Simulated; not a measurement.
# Cu5Ho, a composed functional: a self-consistent calculation at fixed positions

Program: an electronic-structure code (development build), plane waves with its own PAW datasets. The cell is strained, with displaced atoms. It was generated, and needn't be a real material.

## Input

Lengths are in Å, energies in eV and positions fractional. Keys for the starting density, mixing and convergence are left out.

```yaml
crystal:
  lattice:
    - [0.033489, 3.578948, 3.580184]
    - [3.611125, 0.055915, 3.557757]
    - [3.624866, 3.570263, 0.042174]
  atoms:
    - { symbol: Cu, position: [0.251827, 0.264839, 0.237919] }
    - { symbol: Ho, position: [0.999569, 0.018302, 0.987132] }
    - { symbol: Cu, position: [0.637286, 0.605423, 0.618821] }
    - { symbol: Cu, position: [0.111432, 0.630477, 0.643563] }
    - { symbol: Cu, position: [0.627764, 0.615412, 0.125697] }
    - { symbol: Cu, position: [0.625309, 0.124225, 0.61665] }
kpoints:
  mp_grid: { grid: [5, 5, 5], shift: [0.5, 0.5, 0.5] }
magnetization:
  spin_polarized: false
scf:
  occupations: { method: gaussian, width: 0.0599 }
  lower_state_search: "off"
hamiltonian:
  pseudopotentials: { kind: paw }
  xc: { exchange: rpw86, correlation: lyp }
basis:
  ecutwfc: 420
```

## Result

- Free energy: -44644.1843 eV per cell, -7440.6974 eV per atom (its zero depends on the PAW datasets)
- Energy extrapolated to zero smearing: -44644.1542 eV per cell
- Valence electrons: 116
- k-points at the start of the run: 63
- Spin: not polarised

Electrons near each atom are the smooth valence density's integral over a sphere (radii in Å: Cu 1.40, Ho 1.40). The spheres may overlap, only waves up to 11 Å⁻¹ are summed, and the values aren't ionic charges.

| Atom | Electrons |
|---|---|
| Cu 1 | 18.29 |
| Ho 2 | 19.02 |
| Cu 3 | 18.69 |
| Cu 4 | 18.69 |
| Cu 5 | 18.68 |
| Cu 6 | 18.68 |

Long-wave Fourier components of the smooth valence density, as the integral over the cell of the density times exp(-iG·r), in electrons:

| h k l | d, Å | Re | Im |
|---|---|---|---|
| 1 1 1 | 4.167 | -7.10 | -6.64 |
| 1 0 0 | 4.116 | -5.03 | 8.92 |
| 0 0 1 | 4.101 | -5.41 | 8.25 |
| 0 1 0 | 4.081 | -10.1 | 3.19 |
| 0 1 1 | 3.601 | -2.18 | 0.09 |
| 1 1 0 | 3.547 | -0.07 | -0.04 |
| 1 0 1 | 3.546 | 0.39 | 0.27 |
| 1 1 2 | 2.543 | 25.2 | -1.88 |
| 1 2 1 | 2.534 | 25.3 | -6.95 |
| 2 1 1 | 2.531 | 25.2 | -0.25 |
| 1 0 -1 | 2.520 | 25.3 | -6.86 |
| 1 -1 0 | 2.510 | 24.8 | -2.70 |
| 0 1 -1 | 2.485 | 24.5 | -2.53 |
| 1 2 2 | 2.180 | 32.5 | -24.1 |

This state isn't known to be the ground state. Spin polarisation was switched off, and a magnetic state may lie much lower.
